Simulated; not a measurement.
# O5Gd2Na2Ca3Ge, PBE: a self-consistent calculation at fixed positions

Program: an electronic-structure code (development build), plane waves with its own PAW datasets. The cell is a stack of two films. It was generated, and needn't be a real material.

## Input

Lengths are in Å, energies in eV and positions fractional. Keys for the starting density, mixing and convergence are left out.

```yaml
crystal:
  lattice:
    - [4.667306, 0.004858, 0.011852]
    - [-0.004858, -4.662889, -0.008375]
    - [0.026337, 0.018611, 10.370325]
  atoms:
    - { symbol: O, position: [0.948539, 0.177067, 0.40346] }
    - { symbol: O, position: [0.009197, 0.613704, 0.160029] }
    - { symbol: O, position: [0.453058, 0.221268, 0.090363] }
    - { symbol: O, position: [0.46367, 0.615699, 0.352202] }
    - { symbol: Gd, position: [0.514744, 0.714359, 0.135379] }
    - { symbol: Gd, position: [0.04208, 0.668533, 0.367417] }
    - { symbol: Na, position: [0.003814, 0.199866, 0.098401] }
    - { symbol: Na, position: [0.425242, 0.157456, 0.366838] }
    - { symbol: Ca, position: [0.238446, 0.07437, 0.860256] }
    - { symbol: Ca, position: [0.290304, 0.672948, 0.615184] }
    - { symbol: Ca, position: [0.790621, 0.088065, 0.632711] }
    - { symbol: Ge, position: [0.783569, 0.562695, 0.853024] }
    - { symbol: O, position: [0.253697, 0.148479, 0.609888] }
kpoints:
  mp_grid: { grid: [4, 4, 2], shift: [0.5, 0.5, 0.5] }
magnetization:
  spin_polarized: false
scf:
  occupations: { method: fermi_dirac }
  lower_state_search: "off"
hamiltonian:
  pseudopotentials: { kind: paw }
  xc: pbe
basis:
  ecutwfc: 420
```

## Result

- Free energy: -34216.0500 eV per cell, -2632.0038 eV per atom (its zero depends on the PAW datasets)
- Energy extrapolated to zero smearing: -34215.2077 eV per cell
- Valence electrons: 128
- k-points at the start of the run: 16
- Spin: not polarised

Electrons near each atom are the smooth valence density's integral over a sphere (radii in Å: O 0.95, Gd 1.40, Na 1.40, Ca 1.40, Ge 1.40). The spheres may overlap, only waves up to 11 Å⁻¹ are summed, and the values aren't ionic charges.

| Atom | Electrons |
|---|---|
| O 1 | 5.59 |
| O 2 | 5.66 |
| O 3 | 5.59 |
| O 4 | 5.73 |
| Gd 5 | 15.90 |
| Gd 6 | 16.28 |
| Na 7 | 8.70 |
| Na 8 | 8.57 |
| Ca 9 | 8.44 |
| Ca 10 | 8.63 |
| Ca 11 | 8.62 |
| Ge 12 | 12.77 |
| O 13 | 5.64 |

Long-wave Fourier components of the smooth valence density, as its integral over the cell times exp(-iG·r), in electrons:

| h k l | d, Å | Re | Im |
|---|---|---|---|
| 0 0 1 | 10.370 | -2.90 | -18.2 |
| 0 0 2 | 5.185 | -4.78 | -0.61 |
| 1 0 0 | 4.667 | 3.52 | -8.66 |
| 0 1 0 | 4.663 | -6.33 | 8.20 |
| 1 0 1 | 4.264 | -13.5 | 13.0 |
| 0 1 -1 | 4.258 | -15.7 | -7.98 |
| 1 0 -1 | 4.248 | -1.33 | 7.11 |
| 0 1 1 | 4.247 | 4.15 | 8.23 |
| 1 0 2 | 3.478 | -2.21 | 9.21 |
| 0 1 -2 | 3.473 | 8.96 | -0.97 |
| 0 1 2 | 3.461 | 3.75 | -19.8 |
| 1 0 -2 | 3.460 | 4.68 | -15.4 |
| 0 0 3 | 3.457 | -0.62 | -16.6 |
| 1 -1 0 | 3.302 | -0.29 | -5.01 |

This state isn't known to be the ground state.
